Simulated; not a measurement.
# SLa, r2SCAN: a self-consistent calculation at fixed positions

Program: an electronic-structure code (development build), plane waves with its own PAW datasets. The cell is a known structure type with other elements put in, at an estimated volume. It was generated, and needn't be a real material.

## Input

Lengths are in Å, energies in eV and positions fractional. Keys for the starting density, mixing and convergence are left out.

```yaml
crystal:
  lattice:
    - [0.0, 2.966074, 2.966074]
    - [2.966074, 0.0, 2.966074]
    - [2.966074, 2.966074, 0.0]
  atoms:
    - { symbol: S, position: [0.5, 0.5, 0.5] }
    - { symbol: La, position: [0.0, 0.0, 0.0] }
kpoints:
  mp_grid: { grid: [5, 5, 5], shift: [0.0, 0.0, 0.0] }
magnetization:
  spin_polarized: false
scf:
  occupations: { method: fermi_dirac }
  lower_state_search: "off"
hamiltonian:
  pseudopotentials: { kind: paw }
  xc: r2scan
basis:
  ecutwfc: 500
```

## Result

- Free energy: -7175.3903 eV per cell, -3587.6952 eV per atom (its zero depends on the PAW datasets)
- Energy extrapolated to zero smearing: -7175.3723 eV per cell
- Valence electrons: 17
- k-points at the start of the run: 10
- Spin: not polarised

Electrons near each atom are the smooth valence density's integral over a sphere (radii in Å: S 1.32, La 1.40). The spheres may overlap, only waves up to 11 Å⁻¹ are summed, and the values aren't ionic charges.

| Atom | Electrons |
|---|---|
| S 1 | 5.44 |
| La 2 | 8.20 |

Long-wave Fourier components of the smooth valence density, as its integral over the cell times exp(-iG·r), in electrons:

| h k l | d, Å | Re | Im |
|---|---|---|---|
| 0 0 1 | 3.425 | 1.61 | 0.00 |
| 0 1 0 | 3.425 | 1.61 | 0.00 |
| 1 0 0 | 3.425 | 1.61 | 0.00 |
| 1 1 1 | 3.425 | 1.61 | 0.00 |
| 0 1 1 | 2.966 | 6.52 | 0.00 |
| 1 0 1 | 2.966 | 6.52 | 0.00 |
| 1 1 0 | 2.966 | 6.52 | 0.00 |
| 0 1 -1 | 2.097 | 2.65 | 0.00 |
| 1 0 -1 | 2.097 | 2.65 | 0.00 |
| 1 1 2 | 2.097 | 2.65 | 0.00 |
| 1 2 1 | 2.097 | 2.65 | 0.00 |
| 1 -1 0 | 2.097 | 2.65 | 0.00 |
| 2 1 1 | 2.097 | 2.65 | 0.00 |
| 0 1 2 | 1.789 | 0.49 | 0.00 |

This state isn't known to be the ground state.
